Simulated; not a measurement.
# Ag2Be4, a composed functional: a self-consistent calculation at fixed positions

Program: an electronic-structure code (development build), plane waves with its own PAW datasets. The cell is strained, with displaced atoms. It was generated, and needn't be a real material.

## Input

Lengths are in Å, energies in eV and positions fractional. Keys for the starting density, mixing and convergence are left out.

```yaml
crystal:
  lattice:
    - [-0.021928, 3.129791, 3.165569]
    - [3.135471, -0.037774, 3.181415]
    - [3.200606, 3.210773, -0.10291]
  atoms:
    - { symbol: Ag, position: [0.01282, 0.9986, 0.997516] }
    - { symbol: Ag, position: [0.256966, 0.23857, 0.246355] }
    - { symbol: Be, position: [0.621768, 0.633442, 0.6187] }
    - { symbol: Be, position: [0.133886, 0.621807, 0.614696] }
    - { symbol: Be, position: [0.626465, 0.622307, 0.125816] }
    - { symbol: Be, position: [0.631551, 0.122279, 0.615299] }
kpoints:
  mp_grid: { grid: [5, 5, 5], shift: [0.5, 0.5, 0.5] }
magnetization:
  spin_polarized: false
scf:
  occupations: { method: cold, width: 0.0162 }
  lower_state_search: "off"
hamiltonian:
  pseudopotentials: { kind: paw }
  xc: { exchange: r2scan, correlation: pbesol }
basis:
  ecutwfc: 500
```

## Result

- Free energy: -15599.6008 eV per cell, -2599.9335 eV per atom (its zero depends on the PAW datasets)
- Energy extrapolated to zero smearing: -15599.6008 eV per cell
- Valence electrons: 46
- k-points at the start of the run: 63
- Spin: not polarised

Electrons near each atom are the smooth valence density's integral over a sphere (radii in Å: Ag 1.40, Be 1.31). The spheres may overlap, only waves up to 11 Å⁻¹ are summed, and the values aren't ionic charges.

| Atom | Electrons |
|---|---|
| Ag 1 | 18.34 |
| Ag 2 | 18.35 |
| Be 3 | 2.11 |
| Be 4 | 2.11 |
| Be 5 | 2.08 |
| Be 6 | 2.11 |

Long-wave Fourier components of the smooth valence density, as its integral over the cell times exp(-iG·r), in electrons:

| h k l | d, Å | Re | Im |
|---|---|---|---|
| 0 0 1 | 3.788 | 13.4 | -13.1 |
| 0 1 0 | 3.686 | 14.1 | -12.8 |
| 1 0 0 | 3.663 | 12.3 | -14.2 |
| 1 1 1 | 3.630 | 12.2 | 12.1 |
| 1 1 0 | 3.222 | 0.00 | -1.32 |
| 1 0 1 | 3.187 | 0.04 | -0.59 |
| 0 1 1 | 3.178 | 0.04 | -0.94 |
| 0 1 -1 | 2.309 | 20.0 | 0.39 |
| 1 0 -1 | 2.294 | 19.8 | -1.62 |
| 1 1 2 | 2.265 | 19.5 | 0.36 |
| 1 -1 0 | 2.236 | 19.2 | -1.93 |
| 1 2 1 | 2.233 | 19.2 | 0.73 |
| 2 1 1 | 2.226 | 19.1 | -1.23 |
| 1 1 -1 | 1.976 | 8.19 | -8.88 |

This state isn't known to be the ground state.
